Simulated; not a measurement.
# CaCd, r2SCANh: a self-consistent calculation at fixed positions

Program: an electronic-structure code (development build), plane waves with its own PAW datasets. The cell is a known structure type with other elements put in, at an estimated volume. It was generated, and needn't be a real material.

## Input

Lengths are in Å, energies in eV and positions fractional. Keys for the starting density, mixing and convergence are left out.

```yaml
crystal:
  lattice:
    - [3.558823, 0.0, 0.0]
    - [0.0, 3.558823, 0.0]
    - [0.0, 0.0, 3.585882]
  atoms:
    - { symbol: Ca, position: [0.0, 0.0, 0.0] }
    - { symbol: Cd, position: [0.5, 0.5, 0.5] }
kpoints:
  mp_grid: { grid: [3, 3, 3], shift: [0, 0, 0] }
magnetization:
  spin_polarized: false
scf:
  occupations: { method: fermi_dirac }
hamiltonian:
  pseudopotentials: { kind: paw }
  xc: r2scanh
basis:
  ecutwfc: 500
```

## Result

The hybrid ran on the mesh above. Its free energy and density were then corrected to a 5×5×5 mesh, by adding the change that an r2SCAN run showed between the two meshes.

- Free energy: -10089.9750 eV per cell, -5044.9875 eV per atom (its zero depends on the PAW datasets)
- Valence electrons: 30
- k-points at the start of the run: 6
- Spin: not polarised

Electrons near each atom are the smooth valence density's integral over a sphere (radii in Å: Ca 1.40, Cd 1.40). The spheres may overlap, only waves up to 11 Å⁻¹ are summed, and the values aren't ionic charges.

| Atom | Electrons |
|---|---|
| Ca 1 | 8.55 |
| Cd 2 | 18.91 |

Long-wave Fourier components of the smooth valence density, as the integral over the cell of the density times exp(-iG·r), in electrons:

| h k l | d, Å | Re | Im |
|---|---|---|---|
| 0 0 1 | 3.586 | -8.62 | 0.00 |
| 0 1 0 | 3.559 | -8.59 | 0.00 |
| 1 0 0 | 3.559 | -8.59 | 0.00 |
| 0 1 1 | 2.526 | 16.5 | 0.00 |
| 0 1 -1 | 2.526 | 16.5 | 0.00 |
| 1 0 1 | 2.526 | 16.5 | 0.00 |
| 1 0 -1 | 2.526 | 16.5 | 0.00 |
| 1 1 0 | 2.517 | 16.4 | 0.00 |
| 1 -1 0 | 2.517 | 16.4 | 0.00 |
| 1 1 1 | 2.060 | -5.68 | 0.00 |
| 1 1 -1 | 2.060 | -5.68 | 0.00 |
| 1 -1 1 | 2.060 | -5.68 | 0.00 |
| 1 -1 -1 | 2.060 | -5.68 | 0.00 |
| 0 0 2 | 1.793 | 10.9 | 0.00 |

This state isn't known to be the ground state.
